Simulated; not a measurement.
# V2O6Y2, LDA: a self-consistent calculation at fixed positions

Program: an electronic-structure code (development build), plane waves with its own PAW datasets. The cell is a known structure type with other elements put in, at an estimated volume. It was generated, and needn't be a real material.

## Input

Lengths are in Å, energies in eV and positions fractional. Keys for the starting density, mixing and convergence are left out.

```yaml
crystal:
  lattice:
    - [4.01120764, 0.0, 0.0]
    - [0.0, 4.01120764, 0.0]
    - [0.0, 0.0, 8.02241528]
  atoms:
    - { symbol: V, position: [0.0, 0.0, 0.0], spin: 2.0 }
    - { symbol: V, position: [0.0, 0.0, 0.5], spin: 2.0 }
    - { symbol: O, position: [0.5, 0.0, 0.0] }
    - { symbol: O, position: [0.5, 0.0, 0.5] }
    - { symbol: O, position: [0.0, 0.5, 0.0] }
    - { symbol: O, position: [0.0, 0.5, 0.5] }
    - { symbol: O, position: [0.0, 0.0, 0.25] }
    - { symbol: O, position: [0.0, 0.0, 0.75] }
    - { symbol: "Y", position: [0.5, 0.5, 0.25] }
    - { symbol: "Y", position: [0.5, 0.5, 0.75] }
kpoints:
  mp_grid: { grid: [5, 5, 3], shift: [0.5, 0.5, 0.5] }
magnetization:
  spin_polarized: true
scf:
  occupations: { method: fermi_dirac }
hamiltonian:
  pseudopotentials: { kind: paw }
  xc: lda
basis:
  ecutwfc: 420
```

## Result

- Free energy: -16554.1287 eV per cell, -1655.4129 eV per atom (its zero depends on the PAW datasets)
- Energy extrapolated to zero smearing: -16554.0283 eV per cell
- Valence electrons: 84
- k-points at the start of the run: 38 (the crystal's symmetry wasn't imposed)
- Spin: collinear
- Total spin moment of the cell: about 0.0 μB

Electrons near each atom are the smooth valence density's integral over a sphere (radii in Å: V 1.40, O 0.95, Y 1.40). The spheres may overlap, only waves up to 11 Å⁻¹ are summed, and the values aren't ionic charges. The spin moments are the program's own, from other spheres that don't overlap.

| Atom | Electrons | Spin moment, μB |
|---|---|---|
| V 1 | 12.92 | -1.20 |
| V 2 | 12.92 | 1.20 |
| O 3 | 5.62 | 0.01 |
| O 4 | 5.62 | -0.01 |
| O 5 | 5.62 | 0.01 |
| O 6 | 5.62 | -0.01 |
| O 7 | 5.62 | 0.00 |
| O 8 | 5.62 | 0.00 |
| Y 9 | 8.52 | 0.00 |
| Y 10 | 8.52 | 0.00 |

Long-wave Fourier components of the smooth valence density, as the integral over the cell of the density times exp(-iG·r), in electrons:

| h k l | d, Å | Re | Im |
|---|---|---|---|
| 0 0 2 | 4.011 | 16.4 | 0.00 |
| 0 1 0 | 4.011 | 16.4 | 0.00 |
| 1 0 0 | 4.011 | 16.4 | 0.00 |
| 0 1 2 | 2.836 | 16.9 | 0.00 |
| 0 1 -2 | 2.836 | 16.9 | 0.00 |
| 1 0 2 | 2.836 | 16.9 | 0.00 |
| 1 0 -2 | 2.836 | 16.9 | 0.00 |
| 1 1 0 | 2.836 | 16.9 | 0.00 |
| 1 -1 0 | 2.836 | 16.9 | 0.00 |
| 1 1 2 | 2.316 | -15.6 | 0.00 |
| 1 1 -2 | 2.316 | -15.6 | 0.00 |
| 1 -1 2 | 2.316 | -15.6 | 0.00 |
| 1 -1 -2 | 2.316 | -15.6 | 0.00 |
| 0 0 4 | 2.006 | 35.0 | 0.00 |

This state isn't known to be the ground state.
